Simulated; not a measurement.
# Ni3SePb2, r2SCAN: a self-consistent calculation at fixed positions

Program: an electronic-structure code (development build), plane waves with its own PAW datasets. The cell is a crystal's, with a point defect. It was generated, and needn't be a real material.

## Input

Lengths are in Å, energies in eV and positions fractional. Keys for the starting density, mixing and convergence are left out.

```yaml
crystal:
  lattice:
    - [2.746002, 4.86919, -0.023927]
    - [-2.886148, 4.950104, -0.102016]
    - [0.112921, -3.334746, 4.890811]
  atoms:
    - { symbol: Ni, position: [0.992441, 0.969719, 0.534319] }
    - { symbol: Ni, position: [0.580251, 0.983203, 0.547205] }
    - { symbol: Ni, position: [0.987792, 0.552332, 0.498529] }
    - { symbol: Se, position: [0.226669, 0.298148, 0.836951] }
    - { symbol: Pb, position: [0.475548, 0.463371, 0.48182] }
    - { symbol: Pb, position: [0.97119, 0.991401, 0.008016] }
kpoints:
  mp_grid: { grid: [4, 4, 4], shift: [0.0, 0.0, 0.0] }
magnetization:
  spin_polarized: false
scf:
  occupations: { method: fermi_dirac, width: 0.0143 }
  lower_state_search: "off"
hamiltonian:
  pseudopotentials: { kind: paw }
  xc: r2scan
total_charge: -2
basis:
  ecutwfc: 500
```

## Result

- Free energy: -46833.0944 eV per cell, -7805.5157 eV per atom (its zero depends on the PAW datasets)
- Energy extrapolated to zero smearing: -46833.0922 eV per cell
- Valence electrons: 100
- k-points at the start of the run: 36
- Spin: not polarised

Electrons near each atom are the smooth valence density's integral over a sphere (radii in Å: Ni 1.38, Se 1.40, Pb 1.40). The spheres may overlap, only waves up to 11 Å⁻¹ are summed, and the values aren't ionic charges.

| Atom | Electrons |
|---|---|
| Ni 1 | 17.91 |
| Ni 2 | 17.81 |
| Ni 3 | 17.83 |
| Se 4 | 15.27 |
| Pb 5 | 12.21 |
| Pb 6 | 12.19 |

Long-wave Fourier components of the smooth valence density, as its integral over the cell times exp(-iG·r), in electrons:

| h k l | d, Å | Re | Im |
|---|---|---|---|
| 0 0 1 | 4.846 | -40.1 | 17.8 |
| 1 1 -1 | 4.685 | 11.8 | -0.19 |
| 0 1 0 | 4.629 | 12.7 | -4.75 |
| 1 0 0 | 4.594 | 19.7 | -3.25 |
| 0 1 -1 | 4.158 | -6.91 | -18.4 |
| 1 1 0 | 4.021 | -8.45 | 21.3 |
| 1 0 -1 | 4.000 | -6.02 | -13.8 |
| 1 1 -2 | 2.956 | 4.91 | 21.8 |
| 1 0 1 | 2.918 | 6.75 | -9.96 |
| 0 1 1 | 2.879 | 7.12 | -6.86 |
| 1 2 -1 | 2.864 | 15.1 | 6.14 |
| 1 -1 0 | 2.814 | 13.3 | 5.38 |
| 2 1 -1 | 2.794 | 12.0 | 10.0 |
| 0 1 -2 | 2.547 | 0.78 | 27.4 |

This state isn't known to be the ground state.
